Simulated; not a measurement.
# Be8, BLYP: a self-consistent calculation at fixed positions

Program: an electronic-structure code (development build), plane waves with its own PAW datasets. The cell is strained, with displaced atoms. It was generated, and needn't be a real material.

## Input

Lengths are in Å, energies in eV and positions fractional. Keys for the starting density, mixing and convergence are left out.

```yaml
crystal:
  lattice:
    - [2.239588, 3.873932, -0.003473]
    - [-2.232653, 3.869928, -0.004055]
    - [0.000456, -0.003404, 3.528464]
  atoms:
    - { symbol: Be, position: [0.226312, 0.126014, 0.2481] }
    - { symbol: Be, position: [0.192159, 0.677066, 0.264253] }
    - { symbol: Be, position: [0.657619, 0.209212, 0.263045] }
    - { symbol: Be, position: [0.705101, 0.637682, 0.198997] }
    - { symbol: Be, position: [0.276436, 0.349471, 0.674539] }
    - { symbol: Be, position: [0.308532, 0.830222, 0.819038] }
    - { symbol: Be, position: [0.838755, 0.337671, 0.761541] }
    - { symbol: Be, position: [0.833227, 0.82799, 0.716851] }
kpoints:
  mp_grid: { grid: [5, 5, 5], shift: [0.5, 0.5, 0.0] }
magnetization:
  spin_polarized: false
scf:
  occupations: { method: fermi_dirac }
  lower_state_search: "off"
hamiltonian:
  pseudopotentials: { kind: paw }
  xc: blyp
basis:
  ecutwfc: 420
```

## Result

- Free energy: -741.4310 eV per cell, -92.6789 eV per atom (its zero depends on the PAW datasets)
- Energy extrapolated to zero smearing: -741.4179 eV per cell
- Valence electrons: 16
- k-points at the start of the run: 63
- Spin: not polarised

Electrons near each atom are the smooth valence density's integral over a sphere (radii in Å: Be 1.31). The spheres may overlap, only waves up to 11 Å⁻¹ are summed, and the values aren't ionic charges.

| Atom | Electrons |
|---|---|
| Be 1 | 2.59 |
| Be 2 | 2.62 |
| Be 3 | 2.47 |
| Be 4 | 2.57 |
| Be 5 | 2.60 |
| Be 6 | 2.60 |
| Be 7 | 2.56 |
| Be 8 | 2.45 |

Long-wave Fourier components of the smooth valence density, as its integral over the cell times exp(-iG·r), in electrons:

| h k l | d, Å | Re | Im |
|---|---|---|---|
| 1 0 0 | 3.876 | 0.20 | -0.39 |
| 1 1 0 | 3.872 | 0.07 | -0.31 |
| 0 1 0 | 3.870 | -0.34 | 0.08 |
| 0 0 1 | 3.529 | -0.01 | -0.17 |
| 1 1 -1 | 2.611 | 0.24 | -0.56 |
| 1 0 -1 | 2.610 | -0.01 | -0.35 |
| 0 1 -1 | 2.609 | 0.16 | 0.46 |
| 1 0 1 | 2.608 | -0.22 | 0.65 |
| 0 1 1 | 2.606 | 0.02 | 0.40 |
| 1 1 1 | 2.606 | 0.25 | -0.96 |
| 2 1 0 | 2.237 | -0.01 | 0.02 |
| 1 -1 0 | 2.236 | -0.11 | -0.30 |
| 1 2 0 | 2.234 | -0.03 | 0.06 |
| 2 0 0 | 1.938 | -0.50 | 0.03 |

This state isn't known to be the ground state.
